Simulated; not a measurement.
# CH3Br, r2SCAN: a self-consistent calculation at fixed positions

Program: an electronic-structure code (development build), plane waves with its own PAW datasets. The system is an isolated atom, molecule or cluster in a periodic box.

## Input

Lengths are in Å, energies in eV and positions fractional. Keys for the starting density, mixing and convergence are left out.

```yaml
crystal:
  lattice:
    - [10.15363, 0.0, 0.0]
    - [0.0, 9.933863, 0.0]
    - [0.0, 0.0, 9.160002]
  atoms:
    - { symbol: C, position: [0.550267843, 0.506801972, 0.494769051], spin: 0.5 }
    - { symbol: H, position: [0.50792665, 0.606636739, 0.44286796] }
    - { symbol: H, position: [0.578088165, 0.524038567, 0.594162214] }
    - { symbol: Br, position: [0.383166237, 0.393363261, 0.494782776], spin: 0.5 }
    - { symbol: H, position: [0.616833763, 0.468399478, 0.405837786] }
kpoints:
  mp_grid: { grid: [1, 1, 1], shift: [0.0, 0.0, 0.0] }
magnetization:
  spin_polarized: true
scf:
  occupations: { method: fermi_dirac, width: 0.0179 }
hamiltonian:
  pseudopotentials: { kind: paw }
  xc: r2scan
basis:
  ecutwfc: 500
total_charge: 1
```

## Result

- Free energy: -3084.4744 eV per cell, -616.8949 eV per atom (its zero depends on the PAW datasets)
- Energy extrapolated to zero smearing: -3084.4744 eV per cell
- Valence electrons: 13
- k-points at the start of the run: 1
- Spin: collinear
- Total spin moment of the cell: about 1.0 μB

Electrons near each atom are the smooth valence density's integral over a sphere (radii in Å: C 1.06, H 0.66, Br 1.40). The spheres may overlap, only waves up to 11 Å⁻¹ are summed, and the values aren't ionic charges. The spin moments are the program's own, from other spheres that don't overlap.

| Atom | Electrons | Spin moment, μB |
|---|---|---|
| C 1 | 4.29 | 0.01 |
| H 2 | 0.73 | 0.04 |
| H 3 | 1.03 | 0.00 |
| Br 4 | 5.73 | 0.40 |
| H 5 | 0.80 | 0.01 |

Long-wave Fourier components of the smooth valence density, as its integral over the cell times exp(-iG·r), in electrons:

| h k l | d, Å | Re | Im |
|---|---|---|---|
| 1 0 0 | 10.154 | -10.3 | -1.85 |
| 0 1 0 | 9.934 | -10.8 | -3.08 |
| 0 0 1 | 9.160 | -11.7 | -0.59 |
| 1 1 0 | 7.101 | 6.33 | 2.83 |
| 1 -1 0 | 7.101 | 11.0 | -1.07 |
| 1 0 1 | 6.801 | 9.33 | 2.18 |
| 1 0 -1 | 6.801 | 9.29 | 1.24 |
| 0 1 1 | 6.734 | 9.65 | 3.24 |
| 0 1 -1 | 6.734 | 9.86 | 2.32 |
| 1 1 1 | 5.612 | -5.73 | -2.93 |
| 1 1 -1 | 5.612 | -5.74 | -2.24 |
| 1 -1 1 | 5.612 | -10.0 | 0.56 |
| 1 -1 -1 | 5.612 | -9.84 | 1.29 |
| 2 0 0 | 5.077 | 4.50 | 1.41 |

This state isn't known to be the ground state.
